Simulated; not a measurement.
# Au2YB2, a composed functional: a self-consistent calculation at fixed positions

Program: an electronic-structure code (development build), plane waves with its own PAW datasets. The cell is a known structure type with other elements put in, then strained and with its atoms displaced. It was generated, and needn't be a real material.

## Input

Lengths are in Å, energies in eV and positions fractional. Keys for the starting density, mixing and convergence are left out.

```yaml
crystal:
  lattice:
    - [0.001309, 3.939366, -0.004754]
    - [3.941617, 0.001309, -0.001388]
    - [1.973126, 1.976033, -4.724024]
  atoms:
    - { symbol: Au, position: [0.730178, 0.249998, 0.50316] }
    - { symbol: Au, position: [0.215807, 0.699905, 0.522441] }
    - { symbol: "Y", position: [0.971239, 0.994681, 0.027737] }
    - { symbol: B, position: [0.391601, 0.344438, 0.242795] }
    - { symbol: B, position: [0.616853, 0.667308, 0.736814] }
kpoints:
  mp_grid: { grid: [3, 3, 3], shift: [0, 0, 0] }
magnetization:
  spin_polarized: false
scf:
  occupations: { method: fermi_dirac, width: 0.1346 }
hamiltonian:
  pseudopotentials: { kind: paw }
  xc:
    exchange: pbe
    correlation: pbe
    exx: [{ coeff: 0.215, omega: 0.499 }, { coeff: 0.116 }]
basis:
  ecutwfc: 420
```

## Result

The hybrid ran on the mesh above. Its free energy and density were then corrected to a 5×5×4 mesh, by adding the change that a PBE run showed between the two meshes.

- Free energy: -30462.6598 eV per cell, -6092.5320 eV per atom (its zero depends on the PAW datasets)
- Valence electrons: 55
- k-points at the start of the run: 14
- Spin: not polarised

Electrons near each atom are the smooth valence density's integral over a sphere (radii in Å: Au 1.40, Y 1.40, B 1.15). The spheres may overlap, only waves up to 11 Å⁻¹ are summed, and the values aren't ionic charges.

| Atom | Electrons |
|---|---|
| Au 1 | 18.32 |
| Au 2 | 18.29 |
| Y 3 | 8.87 |
| B 4 | 2.60 |
| B 5 | 2.74 |

Long-wave Fourier components of the smooth valence density, as its integral over the cell times exp(-iG·r), in electrons:

| h k l | d, Å | Re | Im |
|---|---|---|---|
| 0 0 1 | 4.721 | -23.0 | 1.11 |
| 1 0 1 | 3.639 | 4.56 | 0.00 |
| 0 1 1 | 3.638 | 5.97 | -0.79 |
| 0 1 0 | 3.636 | 0.33 | -0.40 |
| 1 0 0 | 3.632 | 4.81 | 1.43 |
| 1 1 1 | 2.787 | -13.9 | -5.13 |
| 1 -1 0 | 2.785 | -14.8 | 0.46 |
| 1 0 2 | 2.462 | 3.82 | -0.56 |
| 0 1 2 | 2.460 | 4.04 | -1.15 |
| 0 1 -1 | 2.459 | 9.37 | 1.63 |
| 1 0 -1 | 2.456 | 2.88 | 0.76 |
| 1 1 2 | 2.402 | 22.2 | 2.58 |
| 1 -1 1 | 2.400 | 21.4 | -1.38 |
| 1 1 0 | 2.398 | 20.6 | 6.65 |

This state isn't known to be the ground state.
